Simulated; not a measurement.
# Li4Zn2Sn2Se8, a composed functional: a self-consistent calculation at fixed positions

Program: an electronic-structure code (development build), plane waves with its own PAW datasets. The cell is a known structure type with other elements put in, at an estimated volume, with no exact symmetry. It was generated, and needn't be a real material.

## Input

Lengths are in Å, energies in eV and positions fractional. Keys for the starting density, mixing and convergence are left out.

```yaml
crystal:
  lattice:
    - [6.84402509, 0.04357667, -0.08614139]
    - [0.04562088, 7.28375319, 0.07974764]
    - [-0.11784192, 0.09577723, 8.78563946]
  atoms:
    - { symbol: Li, position: [0.042922, 0.871913, 0.890266] }
    - { symbol: Li, position: [0.550122, 0.150533, 0.392241] }
    - { symbol: Li, position: [0.552415, 0.712146, 0.094823] }
    - { symbol: Li, position: [0.050269, 0.32025, 0.643049] }
    - { symbol: Zn, position: [0.524141, 0.656707, 0.641438] }
    - { symbol: Zn, position: [0.031653, 0.287648, 0.144158] }
    - { symbol: Sn, position: [0.982924, 0.82135, 0.37473] }
    - { symbol: Sn, position: [0.505266, 0.166928, 0.912411] }
    - { symbol: Se, position: [0.669268, 0.344901, 0.639356] }
    - { symbol: Se, position: [0.090473, 0.65651, 0.181199] }
    - { symbol: Se, position: [0.643546, 0.877826, 0.87851] }
    - { symbol: Se, position: [0.178365, 0.145654, 0.393028] }
    - { symbol: Se, position: [0.665763, 0.830213, 0.440051] }
    - { symbol: Se, position: [0.160458, 0.183218, 0.933318] }
    - { symbol: Se, position: [0.09776, 0.68766, 0.629563] }
    - { symbol: Se, position: [0.650411, 0.331411, 0.158885] }
kpoints:
  mp_grid: { grid: [3, 3, 2], shift: [0.0, 0.5, 0.0] }
magnetization:
  spin_polarized: false
scf:
  occupations: { method: fermi_dirac }
  lower_state_search: "off"
hamiltonian:
  pseudopotentials: { kind: paw }
  xc: { exchange: { pbe: 0.5, b88: 0.5 }, correlation: pbesol }
basis:
  ecutwfc: 420
```

## Result

- Free energy: -63424.6312 eV per cell, -3964.0394 eV per atom (its zero depends on the PAW datasets)
- Energy extrapolated to zero smearing: -63424.6304 eV per cell
- Valence electrons: 192
- k-points at the start of the run: 10
- Spin: not polarised

Electrons near each atom are the smooth valence density's integral over a sphere (radii in Å: Li 1.40, Zn 1.40, Sn 1.40, Se 1.40). The spheres may overlap, only waves up to 11 Å⁻¹ are summed, and the values aren't ionic charges.

| Atom | Electrons |
|---|---|
| Li 1 | 2.57 |
| Li 2 | 2.76 |
| Li 3 | 2.52 |
| Li 4 | 2.54 |
| Zn 5 | 11.05 |
| Zn 6 | 11.26 |
| Sn 7 | 12.63 |
| Sn 8 | 12.36 |
| Se 9 | 14.92 |
| Se 10 | 15.21 |
| Se 11 | 15.19 |
| Se 12 | 14.99 |
| Se 13 | 15.31 |
| Se 14 | 15.29 |
| Se 15 | 15.00 |
| Se 16 | 14.96 |

Long-wave Fourier components of the smooth valence density, as the integral over the cell of the density times exp(-iG·r), in electrons:

| h k l | d, Å | Re | Im |
|---|---|---|---|
| 0 0 1 | 8.782 | -4.66 | -4.13 |
| 0 1 0 | 7.282 | 7.87 | -2.32 |
| 1 0 0 | 6.842 | 6.33 | 8.29 |
| 0 1 1 | 5.667 | -0.69 | -31.4 |
| 0 1 -1 | 5.546 | 11.0 | -33.1 |
| 1 0 -1 | 5.467 | 2.26 | 22.8 |
| 1 0 1 | 5.330 | -12.6 | -35.1 |
| 1 1 0 | 5.019 | -13.1 | 6.32 |
| 1 -1 0 | 4.954 | 5.83 | -13.1 |
| 0 0 2 | 4.391 | 6.31 | -2.86 |
| 1 -1 -1 | 4.379 | -1.84 | 8.03 |
| 1 1 -1 | 4.365 | -14.9 | -1.62 |
| 1 1 1 | 4.350 | -8.47 | -1.53 |
| 1 -1 1 | 4.253 | -17.4 | 4.41 |

This state isn't known to be the ground state.
